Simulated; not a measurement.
# Br2N2Hf2, PBE: a self-consistent calculation at fixed positions

Program: an electronic-structure code (development build), plane waves with its own PAW datasets. The cell is strained, with displaced atoms. It was generated, and needn't be a real material.

## Input

Lengths are in Å, energies in eV and positions fractional. Keys for the starting density, mixing and convergence are left out.

```yaml
crystal:
  lattice:
    - [4.091485, 0.006065, 0.001301]
    - [0.005246, 3.552886, 0.000997]
    - [0.002731, 0.002419, 8.674425]
  atoms:
    - { symbol: Br, position: [0.268396, 0.282525, 0.352618] }
    - { symbol: Br, position: [0.772909, 0.750903, 0.674668] }
    - { symbol: "N", position: [0.287952, 0.177209, 0.959843] }
    - { symbol: "N", position: [0.753098, 0.757476, 0.026175] }
    - { symbol: Hf, position: [0.307563, 0.720426, 0.114544] }
    - { symbol: Hf, position: [0.744985, 0.226082, 0.877001] }
kpoints:
  mp_grid: { grid: [5, 5, 2], shift: [0.5, 0.5, 0.5] }
magnetization:
  spin_polarized: false
scf:
  occupations: { method: fermi_dirac }
  lower_state_search: "off"
hamiltonian:
  pseudopotentials: { kind: paw }
  xc: pbe
basis:
  ecutwfc: 420
```

## Result

- Free energy: -37785.2824 eV per cell, -6297.5471 eV per atom (its zero depends on the PAW datasets)
- Energy extrapolated to zero smearing: -37785.2824 eV per cell
- Valence electrons: 76
- k-points at the start of the run: 25
- Spin: not polarised

Electrons near each atom are the smooth valence density's integral over a sphere (radii in Å: Br 1.40, N 1.02, Hf 1.40). The spheres may overlap, only waves up to 11 Å⁻¹ are summed, and the values aren't ionic charges.

| Atom | Electrons |
|---|---|
| Br 1 | 6.16 |
| Br 2 | 6.31 |
| N 3 | 5.02 |
| N 4 | 5.04 |
| Hf 5 | 24.22 |
| Hf 6 | 24.38 |

Long-wave Fourier components of the smooth valence density, as its integral over the cell times exp(-iG·r), in electrons:

| h k l | d, Å | Re | Im |
|---|---|---|---|
| 0 0 1 | 8.674 | 38.7 | 1.93 |
| 0 0 2 | 4.337 | 7.26 | 1.65 |
| 1 0 0 | 4.091 | -8.65 | 1.45 |
| 1 0 1 | 3.701 | -37.0 | 5.73 |
| 1 0 -1 | 3.700 | 24.0 | -3.70 |
| 0 1 0 | 3.553 | 0.52 | 0.36 |
| 0 1 1 | 3.288 | 21.9 | 6.60 |
| 0 1 -1 | 3.287 | -18.7 | -3.70 |
| 1 0 2 | 2.977 | -27.3 | 2.25 |
| 1 0 -2 | 2.975 | 23.9 | -6.64 |
| 0 0 3 | 2.892 | -10.2 | -2.32 |
| 0 1 2 | 2.749 | 40.0 | 7.10 |
| 0 1 -2 | 2.748 | -37.6 | -4.14 |
| 1 1 0 | 2.687 | 20.9 | 0.69 |

This state isn't known to be the ground state.
